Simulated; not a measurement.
# Lu2, a composed functional: a self-consistent calculation at fixed positions

Program: an electronic-structure code (development build), plane waves with its own PAW datasets. The cell matches entry 1538083 of the Crystallography Open Database, at 1.036 times its volume per atom.

## Input

Lengths are in Å, energies in eV and positions fractional. Keys for the starting density, mixing and convergence are left out.

```yaml
crystal:
  lattice:
    - [1.77556, 3.075358, 0.0]
    - [-1.77556, 3.075358, 0.0]
    - [0.0, 0.0, 5.631975]
  atoms:
    - { symbol: Lu, position: [0.3333, 0.3334, 0.25] }
    - { symbol: Lu, position: [0.6666, 0.6667, 0.75] }
kpoints:
  mp_grid: { grid: [6, 6, 3], shift: [0.0, 0.0, 0.0] }
magnetization:
  spin_polarized: false
scf:
  occupations: { method: fermi_dirac, width: 0.0792 }
  lower_state_search: "off"
hamiltonian:
  pseudopotentials: { kind: paw }
  xc:
    exchange: { pbe: { weight: 1.0, kappa: 0.453, mu: 0.109 } }
    correlation: pbe
basis:
  ecutwfc: 420
```

## Result

- Free energy: -29143.0729 eV per cell, -14571.5364 eV per atom (its zero depends on the PAW datasets)
- Energy extrapolated to zero smearing: -29143.0331 eV per cell
- Valence electrons: 50
- k-points at the start of the run: 26
- Spin: not polarised

Electrons near each atom are the smooth valence density's integral over a sphere (radii in Å: Lu 1.40). The spheres may overlap, only waves up to 11 Å⁻¹ are summed, and the values aren't ionic charges.

| Atom | Electrons |
|---|---|
| Lu 1 | 22.81 |
| Lu 2 | 22.81 |

Long-wave Fourier components of the smooth valence density, as its integral over the cell times exp(-iG·r), in electrons:

| h k l | d, Å | Re | Im |
|---|---|---|---|
| 0 1 0 | 3.075 | -17.3 | 0.01 |
| 1 0 0 | 3.075 | -17.3 | -0.01 |
| 1 1 0 | 3.075 | -17.3 | 0.00 |
| 0 0 2 | 2.816 | -32.9 | 0.00 |
| 0 1 1 | 2.699 | -27.8 | 0.01 |
| 0 1 -1 | 2.699 | 27.8 | -0.01 |
| 1 0 1 | 2.699 | -27.8 | -0.01 |
| 1 0 -1 | 2.699 | 27.8 | 0.01 |
| 1 1 1 | 2.699 | 27.8 | 0.00 |
| 1 1 -1 | 2.699 | -27.8 | 0.00 |
| 0 1 2 | 2.077 | 13.1 | 0.00 |
| 0 1 -2 | 2.077 | 13.1 | 0.00 |
| 1 0 2 | 2.077 | 13.1 | 0.00 |
| 1 0 -2 | 2.077 | 13.1 | 0.00 |

This state isn't known to be the ground state.
